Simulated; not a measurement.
# Mo6Si2, r2SCAN: a self-consistent calculation at fixed positions

Program: an electronic-structure code (development build), plane waves with its own PAW datasets. The cell is disordered. It was generated, and needn't be a real material.

## Input

Lengths are in Å, energies in eV and positions fractional. Keys for the starting density, mixing and convergence are left out.

```yaml
crystal:
  lattice:
    - [4.669078, -0.342428, -0.47265]
    - [0.278218, 5.624508, -0.915961]
    - [-1.341322, 0.437424, 5.148839]
  atoms:
    - { symbol: Mo, position: [0.524394, 0.230179, 0.916608] }
    - { symbol: Mo, position: [0.59425, 0.507853, 0.351547] }
    - { symbol: Mo, position: [0.887166, 0.029718, 0.376718] }
    - { symbol: Mo, position: [0.733865, 0.837895, 0.761927] }
    - { symbol: Mo, position: [0.978974, 0.37331, 0.803573] }
    - { symbol: Mo, position: [0.333556, 0.828372, 0.020446] }
    - { symbol: Si, position: [0.25976, 0.590221, 0.596433] }
    - { symbol: Si, position: [0.966712, 0.646169, 0.17478] }
kpoints:
  mp_grid: { grid: [4, 3, 4], shift: [0.0, 0.5, 0.0] }
magnetization:
  spin_polarized: false
scf:
  occupations: { method: fermi_dirac, width: 0.0846 }
  lower_state_search: "off"
hamiltonian:
  pseudopotentials: { kind: paw }
  xc: r2scan
basis:
  ecutwfc: 500
```

## Result

- Free energy: -31078.5726 eV per cell, -3884.8216 eV per atom (its zero depends on the PAW datasets)
- Energy extrapolated to zero smearing: -31078.5002 eV per cell
- Valence electrons: 92
- k-points at the start of the run: 26
- Spin: not polarised

Electrons near each atom are the smooth valence density's integral over a sphere (radii in Å: Mo 1.40, Si 1.40). The spheres may overlap, only waves up to 11 Å⁻¹ are summed, and the values aren't ionic charges.

| Atom | Electrons |
|---|---|
| Mo 1 | 12.88 |
| Mo 2 | 12.97 |
| Mo 3 | 12.55 |
| Mo 4 | 12.95 |
| Mo 5 | 13.02 |
| Mo 6 | 12.92 |
| Si 7 | 4.08 |
| Si 8 | 4.27 |

Long-wave Fourier components of the smooth valence density, as its integral over the cell times exp(-iG·r), in electrons:

| h k l | d, Å | Re | Im |
|---|---|---|---|
| 0 1 0 | 5.679 | 0.61 | 2.51 |
| 0 0 1 | 4.974 | 9.67 | 8.20 |
| 1 0 0 | 4.400 | -4.94 | 15.2 |
| 1 0 -1 | 4.093 | -7.33 | -15.8 |
| 0 1 -1 | 3.932 | -0.56 | -0.60 |
| 0 1 1 | 3.577 | 7.05 | -0.71 |
| 1 -1 0 | 3.549 | 0.32 | 5.04 |
| 1 1 0 | 3.413 | 5.92 | -0.53 |
| 1 1 -1 | 3.386 | -4.91 | 20.1 |
| 1 -1 -1 | 3.258 | -13.1 | 0.71 |
| 0 2 0 | 2.840 | -0.36 | 12.9 |
| 1 0 1 | 2.835 | -9.43 | -6.20 |
| 1 -1 1 | 2.622 | -20.4 | -13.2 |
| 1 0 -2 | 2.594 | 2.40 | -11.6 |

This state isn't known to be the ground state.
